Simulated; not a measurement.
# Nb2P2, PBE: a self-consistent calculation at fixed positions

Program: an electronic-structure code (development build), plane waves with its own PAW datasets. The cell is disordered. It was generated, and needn't be a real material.

## Input

Lengths are in Å, energies in eV and positions fractional. Keys for the starting density, mixing and convergence are left out.

```yaml
crystal:
  lattice:
    - [3.984298, 0.173668, -0.138874]
    - [0.131943, 3.827163, 0.525991]
    - [-0.218321, -0.122787, 4.188891]
  atoms:
    - { symbol: Nb, position: [0.432885, 0.388071, 0.787917] }
    - { symbol: Nb, position: [0.929178, 0.358455, 0.296609] }
    - { symbol: P, position: [0.41991, 0.839773, 0.176763] }
    - { symbol: P, position: [0.925499, 0.92702, 0.888425] }
kpoints:
  mp_grid: { grid: [5, 5, 4], shift: [0.0, 0.0, 0.5] }
magnetization:
  spin_polarized: false
scf:
  occupations: { method: fermi_dirac }
  lower_state_search: "off"
hamiltonian:
  pseudopotentials: { kind: paw }
  xc: pbe
basis:
  ecutwfc: 420
```

## Result

- Free energy: -10616.0908 eV per cell, -2654.0227 eV per atom (its zero depends on the PAW datasets)
- Energy extrapolated to zero smearing: -10616.0387 eV per cell
- Valence electrons: 36
- k-points at the start of the run: 50
- Spin: not polarised

Electrons near each atom are the smooth valence density's integral over a sphere (radii in Å: Nb 1.40, P 1.39). The spheres may overlap, only waves up to 11 Å⁻¹ are summed, and the values aren't ionic charges.

| Atom | Electrons |
|---|---|
| Nb 1 | 11.58 |
| Nb 2 | 11.52 |
| P 3 | 5.04 |
| P 4 | 5.05 |

Long-wave Fourier components of the smooth valence density, as its integral over the cell times exp(-iG·r), in electrons:

| h k l | d, Å | Re | Im |
|---|---|---|---|
| 0 0 1 | 4.154 | 3.13 | -0.61 |
| 1 0 0 | 3.962 | -0.06 | 0.13 |
| 0 1 0 | 3.831 | -8.10 | -8.78 |
| 1 0 -1 | 3.015 | -7.00 | 8.29 |
| 0 1 1 | 2.988 | 1.69 | 0.97 |
| 1 1 0 | 2.875 | 2.17 | -0.77 |
| 1 0 1 | 2.738 | 1.39 | -9.82 |
| 0 1 -1 | 2.671 | 1.20 | 1.91 |
| 1 -1 0 | 2.647 | 0.49 | 1.50 |
| 1 -1 -1 | 2.391 | -1.03 | -11.1 |
| 1 1 1 | 2.380 | -9.04 | 6.21 |
| 1 1 -1 | 2.348 | 11.3 | -0.97 |
| 1 -1 1 | 2.101 | 5.04 | 7.19 |
| 0 0 2 | 2.077 | -6.83 | 4.01 |

This state isn't known to be the ground state.
